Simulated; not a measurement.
# Ni4Rh4AsBO4, PBE: a self-consistent calculation at fixed positions

Program: an electronic-structure code (development build), plane waves with its own PAW datasets. The cell is a stack of two films. It was generated, and needn't be a real material.

## Input

Lengths are in Å, energies in eV and positions fractional. Keys for the starting density, mixing and convergence are left out.

```yaml
crystal:
  lattice:
    - [3.860776, -4.4e-05, 0.000693]
    - [-1.930348, -3.452186, 0.000111]
    - [0.002288, -0.001689, 12.737644]
  atoms:
    - { symbol: Ni, position: [0.41659, 0.495601, 0.10298] }
    - { symbol: Ni, position: [0.07746, 0.841299, 0.251487] }
    - { symbol: Ni, position: [0.754115, 0.182764, 0.392986] }
    - { symbol: Ni, position: [0.423323, 0.501664, 0.539184] }
    - { symbol: Rh, position: [0.081176, 0.830376, 0.032696] }
    - { symbol: Rh, position: [0.746553, 0.176073, 0.178898] }
    - { symbol: Rh, position: [0.427904, 0.510315, 0.322675] }
    - { symbol: Rh, position: [0.076305, 0.837337, 0.46803] }
    - { symbol: As, position: [0.369345, 0.122188, 0.67787] }
    - { symbol: B, position: [0.68248, 0.750136, 0.778983] }
    - { symbol: O, position: [0.673738, 0.445262, 0.727272] }
    - { symbol: O, position: [0.482345, 0.831477, 0.673318] }
    - { symbol: O, position: [0.552757, 0.735747, 0.918319] }
    - { symbol: O, position: [0.057865, 0.014404, 0.784993] }
kpoints:
  mp_grid: { grid: [5, 5, 2], shift: [0.0, 0.5, 0.5] }
magnetization:
  spin_polarized: false
scf:
  occupations: { method: fermi_dirac }
  lower_state_search: "off"
hamiltonian:
  pseudopotentials: { kind: paw }
  xc: pbe
basis:
  ecutwfc: 420
```

## Result

- Free energy: -56237.6471 eV per cell, -4016.9748 eV per atom (its zero depends on the PAW datasets)
- Energy extrapolated to zero smearing: -56237.3513 eV per cell
- Valence electrons: 182
- k-points at the start of the run: 25
- Spin: not polarised

Electrons near each atom are the smooth valence density's integral over a sphere (radii in Å: Ni 1.38, Rh 1.40, As 1.40, B 1.15, O 0.95). The spheres may overlap, only waves up to 11 Å⁻¹ are summed, and the values aren't ionic charges.

| Atom | Electrons |
|---|---|
| Ni 1 | 17.89 |
| Ni 2 | 18.02 |
| Ni 3 | 17.97 |
| Ni 4 | 17.88 |
| Rh 5 | 15.96 |
| Rh 6 | 16.40 |
| Rh 7 | 16.45 |
| Rh 8 | 16.40 |
| As 9 | 19.08 |
| B 10 | 4.99 |
| O 11 | 6.62 |
| O 12 | 6.37 |
| O 13 | 5.42 |
| O 14 | 6.06 |

Long-wave Fourier components of the smooth valence density, as its integral over the cell times exp(-iG·r), in electrons:

| h k l | d, Å | Re | Im |
|---|---|---|---|
| 0 0 1 | 12.738 | -20.2 | -35.8 |
| 0 0 2 | 6.369 | -5.77 | -15.8 |
| 0 0 3 | 4.246 | 4.70 | -20.2 |
| 0 1 0 | 3.452 | 0.20 | 9.97 |
| 1 0 0 | 3.370 | -16.9 | -13.6 |
| 1 -1 0 | 3.370 | 19.8 | -14.9 |
| 0 1 1 | 3.332 | 1.98 | 16.6 |
| 0 1 -1 | 3.332 | 1.18 | 4.83 |
| 1 0 1 | 3.258 | 14.8 | -13.2 |
| 1 -1 1 | 3.258 | 8.23 | 8.42 |
| 1 -1 -1 | 3.257 | -4.23 | -6.51 |
| 1 0 -1 | 3.257 | 2.75 | 14.7 |
| 0 0 4 | 3.184 | 8.75 | 2.96 |
| 0 1 2 | 3.035 | -17.2 | 21.7 |

This state isn't known to be the ground state.
